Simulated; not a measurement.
# PtSnNi, PBE: a self-consistent calculation at fixed positions

Program: an electronic-structure code (development build), plane waves with its own PAW datasets. The cell is a known structure type with other elements put in, then strained and with its atoms displaced. It was generated, and needn't be a real material.

## Input

Lengths are in Å, energies in eV and positions fractional. Keys for the starting density, mixing and convergence are left out.

```yaml
crystal:
  lattice:
    - [-0.059115, 2.883297, 2.95461]
    - [3.078875, -0.021598, 2.917093]
    - [3.127542, 2.894447, -0.070265]
  atoms:
    - { symbol: Pt, position: [0.195717, 0.373365, 0.195345] }
    - { symbol: Sn, position: [0.015271, 0.981402, 0.986952] }
    - { symbol: Ni, position: [0.463263, 0.456822, 0.576514] }
kpoints:
  mp_grid: { grid: [5, 5, 5], shift: [0.0, 0.0, 0.0] }
magnetization:
  spin_polarized: false
scf:
  occupations: { method: fermi_dirac }
  lower_state_search: "off"
hamiltonian:
  pseudopotentials: { kind: paw }
  xc: pbe
basis:
  ecutwfc: 420
```

## Result

- Free energy: -24384.5119 eV per cell, -8128.1706 eV per atom (its zero depends on the PAW datasets)
- Energy extrapolated to zero smearing: -24384.4719 eV per cell
- Valence electrons: 50
- k-points at the start of the run: 63
- Spin: not polarised

Electrons near each atom are the smooth valence density's integral over a sphere (radii in Å: Pt 1.40, Sn 1.40, Ni 1.38). The spheres may overlap, only waves up to 11 Å⁻¹ are summed, and the values aren't ionic charges.

| Atom | Electrons |
|---|---|
| Pt 1 | 17.65 |
| Sn 2 | 12.90 |
| Ni 3 | 17.78 |

Long-wave Fourier components of the smooth valence density, as its integral over the cell times exp(-iG·r), in electrons:

| h k l | d, Å | Re | Im |
|---|---|---|---|
| 0 0 1 | 3.509 | 0.44 | -4.09 |
| 1 0 0 | 3.489 | -0.90 | -15.8 |
| 0 1 0 | 3.438 | -13.5 | -11.5 |
| 1 1 1 | 3.403 | -4.35 | 12.6 |
| 0 1 1 | 3.131 | 11.6 | 3.54 |
| 1 1 0 | 2.970 | 10.1 | 11.3 |
| 1 0 1 | 2.900 | 12.7 | -10.1 |
| 1 0 -1 | 2.194 | 21.8 | 6.31 |
| 1 -1 0 | 2.131 | 19.6 | 4.71 |
| 1 1 2 | 2.123 | 22.3 | -2.08 |
| 1 2 1 | 2.118 | 20.4 | -0.95 |
| 0 1 -1 | 2.086 | 16.3 | 1.47 |
| 2 1 1 | 2.063 | 22.4 | 4.39 |
| 0 1 2 | 1.884 | -2.50 | 13.4 |

This state isn't known to be the ground state.
